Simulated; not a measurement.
# F7SrTa2Li2, a composed functional: a self-consistent calculation at fixed positions

Program: an electronic-structure code (development build), plane waves with its own PAW datasets. The cell is a known structure type with other elements put in, at an estimated volume. It was generated, and needn't be a real material.

## Input

Lengths are in Å, energies in eV and positions fractional. Keys for the starting density, mixing and convergence are left out.

```yaml
crystal:
  lattice:
    - [-2.915648, 2.919505, 0.0]
    - [2.915648, 0.0, 9.387679]
    - [2.915648, 2.919505, 0.0]
  atoms:
    - { symbol: F, position: [0.2855, 0.571, 0.7145] }
    - { symbol: F, position: [0.7145, 0.429, 0.2855] }
    - { symbol: Sr, position: [0.0, 0.0, 0.0] }
    - { symbol: F, position: [0.5, 0.0, 0.5] }
    - { symbol: Ta, position: [0.38456, 0.76912, 0.61544] }
    - { symbol: Ta, position: [0.61544, 0.23088, 0.38456] }
    - { symbol: Li, position: [0.25, 0.5, 0.25] }
    - { symbol: Li, position: [0.75, 0.5, 0.75] }
    - { symbol: F, position: [0.1073, 0.2146, 0.3927] }
    - { symbol: F, position: [0.3927, 0.7854, 0.1073] }
    - { symbol: F, position: [0.8927, 0.7854, 0.6073] }
    - { symbol: F, position: [0.6073, 0.2146, 0.8927] }
kpoints:
  mp_grid: { grid: [5, 2, 5], shift: [0.5, 0.0, 0.5] }
magnetization:
  spin_polarized: false
scf:
  occupations: { method: fermi_dirac, width: 0.0297 }
  lower_state_search: "off"
hamiltonian:
  pseudopotentials: { kind: paw }
  xc: { exchange: r2scan, correlation: pbe }
basis:
  ecutwfc: 500
```

## Result

- Free energy: -29519.0885 eV per cell, -2459.9240 eV per atom (its zero depends on the PAW datasets)
- Energy extrapolated to zero smearing: -29519.0657 eV per cell
- Valence electrons: 91
- k-points at the start of the run: 18
- Spin: not polarised

Electrons near each atom are the smooth valence density's integral over a sphere (radii in Å: F 0.96, Sr 1.40, Ta 1.40, Li 1.40). The spheres may overlap, only waves up to 11 Å⁻¹ are summed, and the values aren't ionic charges.

| Atom | Electrons |
|---|---|
| F 1 | 6.87 |
| F 2 | 6.87 |
| Sr 3 | 8.02 |
| F 4 | 6.79 |
| Ta 5 | 11.88 |
| Ta 6 | 11.88 |
| Li 7 | 2.70 |
| Li 8 | 2.70 |
| F 9 | 6.82 |
| F 10 | 6.82 |
| F 11 | 6.82 |
| F 12 | 6.82 |

Long-wave Fourier components of the smooth valence density, as its integral over the cell times exp(-iG·r), in electrons:

| h k l | d, Å | Re | Im |
|---|---|---|---|
| 0 1 0 | 9.388 | 6.84 | 0.00 |
| 0 2 0 | 4.694 | -16.0 | 0.00 |
| 0 0 1 | 4.030 | -15.6 | 0.00 |
| 0 1 1 | 4.030 | -15.6 | 0.00 |
| 1 0 0 | 4.030 | -15.6 | 0.00 |
| 1 -1 0 | 4.030 | -15.6 | 0.00 |
| 0 1 -1 | 3.445 | 15.3 | 0.00 |
| 0 2 1 | 3.445 | 15.3 | 0.00 |
| 1 1 0 | 3.445 | 15.3 | 0.00 |
| 1 -2 0 | 3.445 | 15.3 | 0.00 |
| 0 3 0 | 3.129 | -14.6 | 0.00 |
| 1 0 1 | 2.920 | 8.54 | 0.00 |
| 1 -1 -1 | 2.916 | 8.52 | 0.00 |
| 1 -1 1 | 2.788 | 0.28 | 0.00 |

This state isn't known to be the ground state.
